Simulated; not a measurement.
# Si2Ir2Tb, r2SCAN: a self-consistent calculation at fixed positions

Program: an electronic-structure code (development build), plane waves with its own PAW datasets. The cell is disordered. It was generated, and needn't be a real material.

## Input

Lengths are in Å, energies in eV and positions fractional. Keys for the starting density, mixing and convergence are left out.

```yaml
crystal:
  lattice:
    - [4.437055, -0.231892, 0.693541]
    - [-1.208342, 4.725601, 0.63518]
    - [0.520052, -0.678384, 4.012385]
  atoms:
    - { symbol: Si, position: [0.113555, 0.264671, 0.11941] }
    - { symbol: Si, position: [0.824003, 0.020815, 0.627996] }
    - { symbol: Ir, position: [0.545472, 0.116769, 0.260378] }
    - { symbol: Ir, position: [0.54955, 0.611615, 0.232024] }
    - { symbol: Tb, position: [0.188463, 0.770088, 0.848422] }
kpoints:
  mp_grid: { grid: [4, 4, 5], shift: [0.0, 0.0, 0.5] }
magnetization:
  spin_polarized: false
scf:
  occupations: { method: methfessel_paxton, width: 0.0128 }
hamiltonian:
  pseudopotentials: { kind: paw }
  xc: r2scan
basis:
  ecutwfc: 500
```

## Result

- Free energy: -35126.2876 eV per cell, -7025.2575 eV per atom (its zero depends on the PAW datasets)
- Energy extrapolated to zero smearing: -35126.2876 eV per cell
- Valence electrons: 61
- k-points at the start of the run: 42
- Spin: not polarised

Electrons near each atom are the smooth valence density's integral over a sphere (radii in Å: Si 1.40, Ir 1.40, Tb 1.40). The spheres may overlap, only waves up to 11 Å⁻¹ are summed, and the values aren't ionic charges.

| Atom | Electrons |
|---|---|
| Si 1 | 4.01 |
| Si 2 | 3.73 |
| Ir 3 | 16.52 |
| Ir 4 | 16.37 |
| Tb 5 | 17.26 |

Long-wave Fourier components of the smooth valence density, as the integral over the cell of the density times exp(-iG·r), in electrons:

| h k l | d, Å | Re | Im |
|---|---|---|---|
| 0 1 0 | 4.733 | 3.77 | 12.0 |
| 1 0 0 | 4.157 | -16.6 | -5.29 |
| 0 0 1 | 3.933 | 8.71 | -13.2 |
| 1 -1 0 | 3.638 | -9.68 | -4.20 |
| 1 0 1 | 3.361 | 17.0 | 16.4 |
| 0 1 1 | 3.047 | -11.8 | 9.51 |
| 1 -1 1 | 3.046 | 0.06 | -11.3 |
| 0 1 -1 | 3.003 | 8.96 | 4.89 |
| 1 1 0 | 2.779 | 10.6 | 2.85 |
| 1 0 -1 | 2.527 | -9.73 | -24.4 |
| 1 1 1 | 2.511 | 3.23 | 7.89 |
| 1 -1 -1 | 2.407 | -6.93 | 4.65 |
| 0 2 0 | 2.366 | -6.93 | -12.6 |
| 1 -2 0 | 2.341 | -11.9 | -5.53 |

This state isn't known to be the ground state. Spin polarisation was switched off, and a magnetic state may lie much lower.
